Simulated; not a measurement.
# Na5CrO6, revPBE: a self-consistent calculation at fixed positions

Program: an electronic-structure code (development build), plane waves with its own PAW datasets. The cell is a known structure type with other elements put in, then strained and with its atoms displaced. It was generated, and needn't be a real material.

## Input

Lengths are in Å, energies in eV and positions fractional. Keys for the starting density, mixing and convergence are left out.

```yaml
crystal:
  lattice:
    - [2.968571, 4.234412, -0.106405]
    - [2.750971, -4.092666, 0.084224]
    - [2.0421, 0.164388, -5.223962]
  atoms:
    - { symbol: Na, position: [0.632177, 0.304674, 0.003898] }
    - { symbol: Na, position: [0.320682, 0.647067, 0.028796] }
    - { symbol: Na, position: [0.83956, 0.174758, 0.506248] }
    - { symbol: Na, position: [0.190609, 0.877851, 0.491501] }
    - { symbol: Na, position: [0.493445, 0.484539, 0.506415] }
    - { symbol: Cr, position: [0.016473, 0.015498, 0.987558] }
    - { symbol: O, position: [0.661428, 0.930251, 0.210828] }
    - { symbol: O, position: [0.104882, 0.348609, 0.791303] }
    - { symbol: O, position: [0.34236, 0.044319, 0.761523] }
    - { symbol: O, position: [0.932432, 0.630067, 0.208142] }
    - { symbol: O, position: [0.786316, 0.758976, 0.796676] }
    - { symbol: O, position: [0.211273, 0.165159, 0.209791] }
kpoints:
  mp_grid: { grid: [4, 4, 4], shift: [0.0, 0.5, 0.0] }
magnetization:
  spin_polarized: false
scf:
  occupations: { method: cold, width: 0.1662 }
  lower_state_search: "off"
hamiltonian:
  pseudopotentials: { kind: paw }
  xc: revpbe
basis:
  ecutwfc: 420
```

## Result

- Free energy: -14233.8648 eV per cell, -1186.1554 eV per atom (its zero depends on the PAW datasets)
- Energy extrapolated to zero smearing: -14233.8674 eV per cell
- Valence electrons: 95
- k-points at the start of the run: 32
- Spin: not polarised

Electrons near each atom are the smooth valence density's integral over a sphere (radii in Å: Na 1.40, Cr 1.40, O 0.95). The spheres may overlap, only waves up to 11 Å⁻¹ are summed, and the values aren't ionic charges.

| Atom | Electrons |
|---|---|
| Na 1 | 9.01 |
| Na 2 | 8.95 |
| Na 3 | 8.56 |
| Na 4 | 9.10 |
| Na 5 | 8.77 |
| Cr 6 | 15.80 |
| O 7 | 5.68 |
| O 8 | 5.77 |
| O 9 | 5.74 |
| O 10 | 5.63 |
| O 11 | 5.61 |
| O 12 | 5.73 |

Long-wave Fourier components of the smooth valence density, as its integral over the cell times exp(-iG·r), in electrons:

| h k l | d, Å | Re | Im |
|---|---|---|---|
| 0 0 1 | 5.212 | 11.5 | -0.42 |
| 1 0 0 | 4.544 | 7.85 | -4.35 |
| 0 1 0 | 4.417 | 11.6 | -3.22 |
| 1 0 1 | 4.197 | 7.80 | -0.29 |
| 1 -1 0 | 4.157 | 11.3 | -2.97 |
| 0 1 1 | 3.963 | 6.22 | 0.61 |
| 1 -1 1 | 3.323 | 4.48 | 3.62 |
| 1 -1 -1 | 3.181 | 4.16 | -1.54 |
| 0 1 -1 | 2.982 | -1.01 | 0.64 |
| 1 0 -1 | 2.965 | 2.01 | -0.77 |
| 1 1 1 | 2.823 | 0.83 | 3.21 |
| 1 0 2 | 2.685 | -3.46 | 2.41 |
| 1 1 0 | 2.659 | 17.2 | -2.20 |
| 0 0 2 | 2.606 | 17.4 | -2.66 |

This state isn't known to be the ground state.
